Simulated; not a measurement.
# BaCeO3, a composed functional: a self-consistent calculation at fixed positions

Program: an electronic-structure code (development build), plane waves with its own PAW datasets. The cell is strained, with displaced atoms. It was generated, and needn't be a real material.

## Input

Lengths are in Å, energies in eV and positions fractional. Keys for the starting density, mixing and convergence are left out.

```yaml
crystal:
  lattice:
    - [4.250298, 0.016519, -0.01117]
    - [0.016519, 4.305872, 0.011164]
    - [-0.01117, 0.011164, 4.214232]
  atoms:
    - { symbol: Ba, position: [0.02393, 0.008194, 0.991934] }
    - { symbol: Ce, position: [0.488146, 0.508007, 0.499142], spin: 1.0 }
    - { symbol: O, position: [0.511094, 0.489129, 0.988926] }
    - { symbol: O, position: [0.008281, 0.508468, 0.499917] }
    - { symbol: O, position: [0.515489, 0.99011, 0.515883] }
kpoints:
  mp_grid: { grid: [3, 3, 3], shift: [0, 0, 0] }
magnetization:
  spin_polarized: true
scf:
  occupations: { method: cold, width: 0.1847 }
hamiltonian:
  pseudopotentials: { kind: paw }
  xc: { preset: r2scan0, exx: 0.304 }
basis:
  ecutwfc: 500
```

## Result

The hybrid ran on the mesh above. Its free energy and density were then corrected to a 4×4×4 mesh, by adding the change that an r2SCAN run showed between the two meshes.

- Free energy: -14265.6617 eV per cell, -2853.1323 eV per atom (its zero depends on the PAW datasets)
- Valence electrons: 40
- k-points at the start of the run: 14
- Spin: collinear, with every site's spin moment under 0.01 μB

Electrons near each atom are the smooth valence density's integral over a sphere (radii in Å: Ba 1.40, Ce 1.40, O 0.95). The spheres may overlap, only waves up to 11 Å⁻¹ are summed, and the values aren't ionic charges.

| Atom | Electrons |
|---|---|
| Ba 1 | 7.32 |
| Ce 2 | 9.94 |
| O 3 | 5.84 |
| O 4 | 5.83 |
| O 5 | 5.81 |

Long-wave Fourier components of the smooth valence density, as the integral over the cell of the density times exp(-iG·r), in electrons:

| h k l | d, Å | Re | Im |
|---|---|---|---|
| 0 1 0 | 4.306 | -6.97 | 0.33 |
| 1 0 0 | 4.250 | -6.97 | -0.74 |
| 0 0 1 | 4.214 | -6.93 | 1.16 |
| 1 1 0 | 3.037 | 3.38 | 0.07 |
| 0 1 1 | 3.020 | 3.40 | -0.92 |
| 1 -1 0 | 3.013 | 3.30 | 0.33 |
| 0 1 -1 | 3.004 | 3.34 | -1.60 |
| 1 0 -1 | 3.001 | 3.27 | 0.54 |
| 1 0 1 | 2.985 | 3.13 | -0.63 |
| 1 1 -1 | 2.464 | 10.9 | -1.04 |
| 1 1 1 | 2.463 | 11.0 | -1.10 |
| 1 -1 -1 | 2.460 | 10.9 | -1.73 |
| 1 -1 1 | 2.442 | 10.8 | -1.76 |
| 0 2 0 | 2.153 | 13.4 | 0.21 |

This state isn't known to be the ground state. A hybrid can settle in a wrong state on a partly filled d or f shell, so these values are doubtful.
